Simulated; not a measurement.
# Er4As4S4, a composed functional: a self-consistent calculation at fixed positions

Program: an electronic-structure code (development build), plane waves with its own PAW datasets. The cell is a known structure type with other elements put in, then strained and with its atoms displaced. It was generated, and needn't be a real material.

## Input

Lengths are in Å, energies in eV and positions fractional. Keys for the starting density, mixing and convergence are left out.

```yaml
crystal:
  lattice:
    - [6.965786, 0.059921, -0.031284]
    - [0.032245, 3.825406, 0.000281]
    - [-0.040976, 0.000684, 8.969703]
  atoms:
    - { symbol: Er, position: [0.258537, 0.210908, 0.340631] }
    - { symbol: Er, position: [0.271129, 0.78382, 0.821216] }
    - { symbol: Er, position: [0.71331, 0.23769, 0.141057] }
    - { symbol: Er, position: [0.759246, 0.777405, 0.660927] }
    - { symbol: As, position: [0.11486, 0.201085, 0.008962] }
    - { symbol: As, position: [0.436802, 0.79363, 0.522068] }
    - { symbol: As, position: [0.588603, 0.241385, 0.466132] }
    - { symbol: As, position: [0.922446, 0.727464, 0.976126] }
    - { symbol: S, position: [0.038529, 0.339243, 0.653783] }
    - { symbol: S, position: [0.418592, 0.75972, 0.149305] }
    - { symbol: S, position: [0.587315, 0.225282, 0.861978] }
    - { symbol: S, position: [0.941673, 0.726308, 0.346767] }
kpoints:
  mp_grid: { grid: [3, 5, 2], shift: [0.5, 0.5, 0.5] }
magnetization:
  spin_polarized: false
scf:
  occupations: { method: fermi_dirac }
  lower_state_search: "off"
hamiltonian:
  pseudopotentials: { kind: paw }
  xc: { exchange: b88, correlation: lyp }
basis:
  ecutwfc: 420
```

## Result

- Free energy: -71538.1608 eV per cell, -5961.5134 eV per atom (its zero depends on the PAW datasets)
- Energy extrapolated to zero smearing: -71537.1545 eV per cell
- Valence electrons: 172
- k-points at the start of the run: 15
- Spin: not polarised

Electrons near each atom are the smooth valence density's integral over a sphere (radii in Å: Er 1.40, As 1.40, S 1.32). The spheres may overlap, only waves up to 11 Å⁻¹ are summed, and the values aren't ionic charges.

| Atom | Electrons |
|---|---|
| Er 1 | 20.18 |
| Er 2 | 20.12 |
| Er 3 | 20.06 |
| Er 4 | 20.20 |
| As 5 | 14.38 |
| As 6 | 14.79 |
| As 7 | 14.69 |
| As 8 | 14.37 |
| S 9 | 5.37 |
| S 10 | 5.40 |
| S 11 | 5.41 |
| S 12 | 5.25 |

Long-wave Fourier components of the smooth valence density, as its integral over the cell times exp(-iG·r), in electrons:

| h k l | d, Å | Re | Im |
|---|---|---|---|
| 0 0 1 | 8.969 | 0.66 | 2.78 |
| 1 0 0 | 6.965 | -8.08 | -0.24 |
| 1 0 -1 | 5.525 | 31.3 | -5.86 |
| 1 0 1 | 5.477 | 28.4 | 4.40 |
| 0 0 2 | 4.485 | 12.2 | 0.77 |
| 0 1 0 | 3.825 | 15.7 | 0.55 |
| 1 0 -2 | 3.786 | -46.5 | 4.62 |
| 1 0 2 | 3.755 | 46.8 | 6.73 |
| 0 1 1 | 3.519 | -49.7 | -3.07 |
| 0 1 -1 | 3.518 | 47.1 | -3.39 |
| 2 0 0 | 3.482 | -32.1 | -2.63 |
| 1 1 0 | 3.377 | -6.43 | -1.77 |
| 1 -1 0 | 3.329 | -4.77 | -11.3 |
| 2 0 -1 | 3.256 | 2.23 | -3.26 |

This state isn't known to be the ground state.
